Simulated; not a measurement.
# Rh5YS2Ge2I2, PBEsol: a self-consistent calculation at fixed positions

Program: an electronic-structure code (development build), plane waves with its own PAW datasets. The cell is a stack of two films. It was generated, and needn't be a real material.

## Input

Lengths are in Å, energies in eV and positions fractional. Keys for the starting density, mixing and convergence are left out.

```yaml
crystal:
  lattice:
    - [4.937463, -0.002882, -0.006537]
    - [-0.002634, 4.549624, 0.025088]
    - [-0.016847, 0.070759, 12.671638]
  atoms:
    - { symbol: Rh, position: [0.744522, 0.439993, 0.32185] }
    - { symbol: Rh, position: [0.74915, 0.447213, 0.091353] }
    - { symbol: "Y", position: [0.244341, 0.44764, 0.205358] }
    - { symbol: Rh, position: [0.490386, 0.956691, 0.031218] }
    - { symbol: Rh, position: [0.993022, 0.949462, 0.030145] }
    - { symbol: Rh, position: [0.752121, 0.944822, 0.204312] }
    - { symbol: S, position: [0.166813, 0.886422, 0.791] }
    - { symbol: S, position: [0.676672, 0.378888, 0.541792] }
    - { symbol: Ge, position: [0.663705, 0.89249, 0.668228] }
    - { symbol: Ge, position: [0.175345, 0.382613, 0.663189] }
    - { symbol: I, position: [0.175312, 0.893297, 0.456805] }
    - { symbol: I, position: [0.662669, 0.393105, 0.875483] }
kpoints:
  mp_grid: { grid: [4, 4, 2], shift: [0.5, 0.5, 0.0] }
magnetization:
  spin_polarized: false
scf:
  occupations: { method: fermi_dirac, width: 0.0451 }
  lower_state_search: "off"
hamiltonian:
  pseudopotentials: { kind: paw }
  xc: pbesol
basis:
  ecutwfc: 420
```

## Result

- Free energy: -60626.8887 eV per cell, -5052.2407 eV per atom (its zero depends on the PAW datasets)
- Energy extrapolated to zero smearing: -60626.8441 eV per cell
- Valence electrons: 170
- k-points at the start of the run: 16
- Spin: not polarised

Electrons near each atom are the smooth valence density's integral over a sphere (radii in Å: Rh 1.40, Y 1.40, S 1.32, Ge 1.40, I 1.40). The spheres may overlap, only waves up to 11 Å⁻¹ are summed, and the values aren't ionic charges.

| Atom | Electrons |
|---|---|
| Rh 1 | 15.99 |
| Rh 2 | 16.31 |
| Y 3 | 8.80 |
| Rh 4 | 16.25 |
| Rh 5 | 16.24 |
| Rh 6 | 16.19 |
| S 7 | 5.03 |
| S 8 | 5.05 |
| Ge 9 | 12.37 |
| Ge 10 | 12.36 |
| I 11 | 14.97 |
| I 12 | 15.00 |

Long-wave Fourier components of the smooth valence density, as its integral over the cell times exp(-iG·r), in electrons:

| h k l | d, Å | Re | Im |
|---|---|---|---|
| 0 0 1 | 12.671 | 24.6 | -18.4 |
| 0 0 2 | 6.335 | 5.19 | -25.7 |
| 1 0 0 | 4.937 | -1.50 | 33.4 |
| 1 0 -1 | 4.605 | -25.2 | 28.0 |
| 1 0 1 | 4.596 | 9.60 | 17.0 |
| 0 1 0 | 4.549 | 6.82 | -0.01 |
| 0 1 1 | 4.297 | 11.3 | -2.19 |
| 0 1 -1 | 4.267 | 5.14 | -3.47 |
| 0 0 3 | 4.224 | 16.6 | -11.3 |
| 1 0 -2 | 3.900 | -0.47 | -10.3 |
| 1 0 2 | 3.889 | 5.05 | -13.7 |
| 0 1 2 | 3.715 | 26.8 | -4.23 |
| 0 1 -2 | 3.676 | 18.0 | 20.4 |
| 1 -1 0 | 3.348 | -3.04 | -14.0 |

This state isn't known to be the ground state.
